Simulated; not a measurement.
# N2C4H6, r2SCAN: a self-consistent calculation at fixed positions

Program: an electronic-structure code (development build), plane waves with its own PAW datasets. The cell matches entry 2103497 of the Crystallography Open Database, at 1.035 times its volume per atom.

## Input

Lengths are in Å, energies in eV and positions fractional. Keys for the starting density, mixing and convergence are left out.

```yaml
crystal:
  lattice:
    - [3.12934437, 2.67160125, 0.0]
    - [3.12934437, -2.67160125, 0.0]
    - [0.0, 0.0, -7.97838662]
  atoms:
    - { symbol: "N", position: [0.438, 0.562, 0.0974] }
    - { symbol: "N", position: [0.562, 0.438, 0.5974] }
    - { symbol: C, position: [0.0776, 0.9224, 0.8757] }
    - { symbol: C, position: [0.9224, 0.0776, 0.3757] }
    - { symbol: C, position: [0.2762, 0.7238, 0.0] }
    - { symbol: C, position: [0.7238, 0.2762, 0.5] }
    - { symbol: H, position: [0.896, 0.104, 0.92] }
    - { symbol: H, position: [0.104, 0.896, 0.42] }
    - { symbol: H, position: [0.236, 0.062, 0.799] }
    - { symbol: H, position: [0.764, 0.938, 0.299] }
    - { symbol: H, position: [0.938, 0.764, 0.799] }
    - { symbol: H, position: [0.062, 0.236, 0.299] }
kpoints:
  mp_grid: { grid: [5, 5, 3], shift: [0.0, 0.0, 0.0] }
magnetization:
  spin_polarized: false
scf:
  occupations: { method: fermi_dirac, width: 0.0729 }
  lower_state_search: "off"
hamiltonian:
  pseudopotentials: { kind: paw }
  xc: r2scan
basis:
  ecutwfc: 500
```

## Result

- Free energy: -1871.6824 eV per cell, -155.9735 eV per atom (its zero depends on the PAW datasets)
- Energy extrapolated to zero smearing: -1871.6824 eV per cell
- Valence electrons: 32
- k-points at the start of the run: 18
- Spin: not polarised

Electrons near each atom are the smooth valence density's integral over a sphere (radii in Å: N 1.02, C 1.06, H 0.66). The spheres may overlap, only waves up to 11 Å⁻¹ are summed, and the values aren't ionic charges.

| Atom | Electrons |
|---|---|
| N 1 | 5.27 |
| N 2 | 5.27 |
| C 3 | 4.72 |
| C 4 | 4.72 |
| C 5 | 4.87 |
| C 6 | 4.87 |
| H 7 | 0.94 |
| H 8 | 0.94 |
| H 9 | 0.83 |
| H 10 | 0.83 |
| H 11 | 0.83 |
| H 12 | 0.83 |

Long-wave Fourier components of the smooth valence density, as its integral over the cell times exp(-iG·r), in electrons:

| h k l | d, Å | Re | Im |
|---|---|---|---|
| 0 1 0 | 4.064 | -0.50 | 0.00 |
| 1 0 0 | 4.064 | -0.50 | 0.00 |
| 0 0 2 | 3.989 | 6.68 | 1.18 |
| 0 1 1 | 3.621 | -0.62 | 8.85 |
| 0 1 -1 | 3.621 | 0.62 | 8.85 |
| 1 0 1 | 3.621 | 0.62 | -8.85 |
| 1 0 -1 | 3.621 | -0.62 | -8.85 |
| 1 1 0 | 3.129 | 17.3 | 0.00 |
| 0 1 2 | 2.847 | -3.19 | 11.3 |
| 0 1 -2 | 2.847 | -3.19 | -11.3 |
| 1 0 2 | 2.847 | -3.19 | 11.3 |
| 1 0 -2 | 2.847 | -3.19 | -11.3 |
| 1 -1 0 | 2.672 | 4.55 | 0.00 |
| 1 -1 1 | 2.533 | 5.87 | 2.60 |

This state isn't known to be the ground state.
